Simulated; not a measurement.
# Pt2Si2F, a composed functional: a self-consistent calculation at fixed positions

Program: an electronic-structure code (development build), plane waves with its own PAW datasets. The cell is a known structure type with other elements put in, at an estimated volume. It was generated, and needn't be a real material.

## Input

Lengths are in Å, energies in eV and positions fractional. Keys for the starting density, mixing and convergence are left out.

```yaml
crystal:
  lattice:
    - [0.0, 3.859065, 0.0]
    - [3.859065, 0.0, 0.0]
    - [1.929533, 1.929533, -4.458346]
  atoms:
    - { symbol: Pt, position: [0.75, 0.25, 0.5] }
    - { symbol: Pt, position: [0.25, 0.75, 0.5] }
    - { symbol: Si, position: [0.375, 0.375, 0.25] }
    - { symbol: Si, position: [0.625, 0.625, 0.75] }
    - { symbol: F, position: [0.0, 0.0, 0.0] }
kpoints:
  mp_grid: { grid: [5, 5, 4], shift: [0.5, 0.5, 0.0] }
magnetization:
  spin_polarized: false
scf:
  occupations: { method: cold, width: 0.028 }
  lower_state_search: "off"
hamiltonian:
  pseudopotentials: { kind: paw }
  xc: { exchange: { b88: 0.14, pbe: 0.86 }, correlation: pbe }
basis:
  ecutwfc: 420
```

## Result

- Free energy: -27136.5055 eV per cell, -5427.3011 eV per atom (its zero depends on the PAW datasets)
- Energy extrapolated to zero smearing: -27136.5051 eV per cell
- Valence electrons: 51
- k-points at the start of the run: 33
- Spin: not polarised

Electrons near each atom are the smooth valence density's integral over a sphere (radii in Å: Pt 1.40, Si 1.40, F 0.96). The spheres may overlap, only waves up to 11 Å⁻¹ are summed, and the values aren't ionic charges.

| Atom | Electrons |
|---|---|
| Pt 1 | 17.73 |
| Pt 2 | 17.73 |
| Si 3 | 4.75 |
| Si 4 | 4.75 |
| F 5 | 6.62 |

Long-wave Fourier components of the smooth valence density, as its integral over the cell times exp(-iG·r), in electrons:

| h k l | d, Å | Re | Im |
|---|---|---|---|
| 0 0 1 | 4.458 | -21.8 | 0.00 |
| 0 1 0 | 3.542 | 3.70 | 0.00 |
| 0 1 1 | 3.542 | 3.70 | 0.00 |
| 1 0 0 | 3.542 | 3.70 | 0.00 |
| 1 0 1 | 3.542 | 3.70 | 0.00 |
| 1 1 1 | 2.729 | -12.9 | 0.00 |
| 1 -1 0 | 2.729 | -12.8 | 0.00 |
| 0 1 2 | 2.355 | 5.35 | 0.00 |
| 0 1 -1 | 2.355 | 5.34 | 0.00 |
| 1 0 2 | 2.355 | 5.35 | 0.00 |
| 1 0 -1 | 2.355 | 5.34 | 0.00 |
| 1 1 0 | 2.327 | 20.9 | 0.00 |
| 1 1 2 | 2.327 | 20.8 | 0.00 |
| 1 -1 1 | 2.327 | 20.9 | 0.00 |

This state isn't known to be the ground state.
